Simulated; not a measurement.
# LaGe2Pd2, PBE: a self-consistent calculation at fixed positions

Program: an electronic-structure code (development build), plane waves with its own PAW datasets. The cell is a known structure type with other elements put in, at an estimated volume. It was generated, and needn't be a real material.

## Input

Lengths are in Å, energies in eV and positions fractional. Keys for the starting density, mixing and convergence are left out.

```yaml
crystal:
  lattice:
    - [0.0, 4.171541, 0.0]
    - [4.171541, 0.0, 0.0]
    - [2.085771, 2.085771, -5.232596]
  atoms:
    - { symbol: La, position: [0.0, 0.0, 0.0] }
    - { symbol: Ge, position: [0.38, 0.38, 0.24] }
    - { symbol: Ge, position: [0.62, 0.62, 0.76] }
    - { symbol: Pd, position: [0.75, 0.25, 0.5] }
    - { symbol: Pd, position: [0.25, 0.75, 0.5] }
kpoints:
  mp_grid: { grid: [5, 5, 4], shift: [0.5, 0.5, 0.5] }
magnetization:
  spin_polarized: false
scf:
  occupations: { method: fermi_dirac, width: 0.0495 }
  lower_state_search: "off"
hamiltonian:
  pseudopotentials: { kind: paw }
  xc: pbe
basis:
  ecutwfc: 420
```

## Result

- Free energy: -28789.6840 eV per cell, -5757.9368 eV per atom (its zero depends on the PAW datasets)
- Energy extrapolated to zero smearing: -28789.6650 eV per cell
- Valence electrons: 75
- k-points at the start of the run: 30
- Spin: not polarised

Electrons near each atom are the smooth valence density's integral over a sphere (radii in Å: La 1.40, Ge 1.40, Pd 1.40). The spheres may overlap, only waves up to 11 Å⁻¹ are summed, and the values aren't ionic charges.

| Atom | Electrons |
|---|---|
| La 1 | 8.28 |
| Ge 2 | 13.34 |
| Ge 3 | 13.34 |
| Pd 4 | 17.58 |
| Pd 5 | 17.58 |

Long-wave Fourier components of the smooth valence density, as its integral over the cell times exp(-iG·r), in electrons:

| h k l | d, Å | Re | Im |
|---|---|---|---|
| 0 0 1 | 5.233 | -21.8 | 0.00 |
| 0 1 0 | 3.875 | -10.3 | 0.00 |
| 1 0 0 | 3.875 | -10.3 | 0.00 |
| 0 1 1 | 3.875 | -10.3 | 0.00 |
| 1 0 1 | 3.875 | -10.3 | 0.00 |
| 1 1 1 | 2.950 | -0.04 | 0.00 |
| 1 -1 0 | 2.950 | -0.04 | 0.00 |
| 0 1 2 | 2.676 | 14.7 | 0.00 |
| 0 1 -1 | 2.676 | 14.7 | 0.00 |
| 1 0 2 | 2.676 | 14.7 | 0.00 |
| 1 0 -1 | 2.676 | 14.7 | 0.00 |
| 0 0 2 | 2.616 | 5.92 | 0.00 |
| 1 1 0 | 2.570 | 24.2 | 0.00 |
| 1 1 2 | 2.570 | 24.3 | 0.00 |

This state isn't known to be the ground state.
